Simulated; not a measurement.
# Ir6Hf2B8, a composed functional: a self-consistent calculation at fixed positions

Program: an electronic-structure code (development build), plane waves with its own PAW datasets. The cell is strained, with displaced atoms. It was generated, and needn't be a real material.

## Input

Lengths are in Å, energies in eV and positions fractional. Keys for the starting density, mixing and convergence are left out.

```yaml
crystal:
  lattice:
    - [7.455984, -0.09581, -0.060198]
    - [-3.810966, 6.472903, 0.110141]
    - [-0.02781, 0.042698, 3.494626]
  atoms:
    - { symbol: Ir, position: [0.065466, 0.333655, 0.294789] }
    - { symbol: Ir, position: [0.744424, 0.073922, 0.753655] }
    - { symbol: Ir, position: [0.674241, 0.741882, 0.213385] }
    - { symbol: Ir, position: [0.934863, 0.682945, 0.71512] }
    - { symbol: Ir, position: [0.257186, 0.935481, 0.22996] }
    - { symbol: Ir, position: [0.322601, 0.253797, 0.75585] }
    - { symbol: Hf, position: [0.338982, 0.663248, 0.784677] }
    - { symbol: Hf, position: [0.666438, 0.334932, 0.273701] }
    - { symbol: B, position: [0.001977, 0.99484, 0.98271] }
    - { symbol: B, position: [0.987043, 0.997099, 0.507951] }
    - { symbol: B, position: [0.397123, 0.445662, 0.266239] }
    - { symbol: B, position: [0.953253, 0.395068, 0.748984] }
    - { symbol: B, position: [0.573139, 0.952882, 0.24092] }
    - { symbol: B, position: [0.612305, 0.562094, 0.725109] }
    - { symbol: B, position: [0.033638, 0.599835, 0.242661] }
    - { symbol: B, position: [0.431175, 0.036534, 0.732019] }
kpoints:
  mp_grid: { grid: [3, 3, 5], shift: [0.5, 0.5, 0.5] }
magnetization:
  spin_polarized: false
scf:
  occupations: { method: fermi_dirac }
  lower_state_search: "off"
hamiltonian:
  pseudopotentials: { kind: paw }
  xc: { exchange: { rpw86: 0.51, b88: 0.49 }, correlation: pbe }
basis:
  ecutwfc: 420
```

## Result

- Free energy: -104778.7404 eV per cell, -6548.6713 eV per atom (its zero depends on the PAW datasets)
- Energy extrapolated to zero smearing: -104778.6684 eV per cell
- Valence electrons: 178
- k-points at the start of the run: 23
- Spin: not polarised

Electrons near each atom are the smooth valence density's integral over a sphere (radii in Å: Ir 1.40, Hf 1.40, B 1.15). The spheres may overlap, only waves up to 11 Å⁻¹ are summed, and the values aren't ionic charges.

| Atom | Electrons |
|---|---|
| Ir 1 | 16.63 |
| Ir 2 | 16.67 |
| Ir 3 | 16.70 |
| Ir 4 | 16.64 |
| Ir 5 | 16.57 |
| Ir 6 | 16.54 |
| Hf 7 | 24.27 |
| Hf 8 | 24.27 |
| B 9 | 3.29 |
| B 10 | 3.27 |
| B 11 | 3.38 |
| B 12 | 3.48 |
| B 13 | 3.39 |
| B 14 | 3.43 |
| B 15 | 3.39 |
| B 16 | 3.39 |

Long-wave Fourier components of the smooth valence density, as its integral over the cell times exp(-iG·r), in electrons:

| h k l | d, Å | Re | Im |
|---|---|---|---|
| 1 -1 0 | 6.519 | -9.09 | 0.05 |
| 0 1 0 | 6.422 | -10.6 | 0.08 |
| 1 0 0 | 6.377 | -10.0 | 0.79 |
| 1 -2 0 | 3.754 | 9.16 | -4.39 |
| 2 -1 0 | 3.727 | 7.65 | -1.79 |
| 1 1 0 | 3.672 | 9.00 | -0.35 |
| 0 0 1 | 3.494 | -0.12 | 0.57 |
| 2 -2 0 | 3.260 | -31.7 | -1.86 |
| 0 2 0 | 3.211 | -28.0 | -0.04 |
| 2 0 0 | 3.188 | -27.8 | 0.87 |
| 1 -1 -1 | 3.113 | 20.5 | 3.34 |
| 0 1 1 | 3.101 | -14.1 | 9.71 |
| 1 0 -1 | 3.065 | -24.4 | -4.89 |
| 1 0 1 | 3.062 | 11.9 | -4.52 |

This state isn't known to be the ground state.
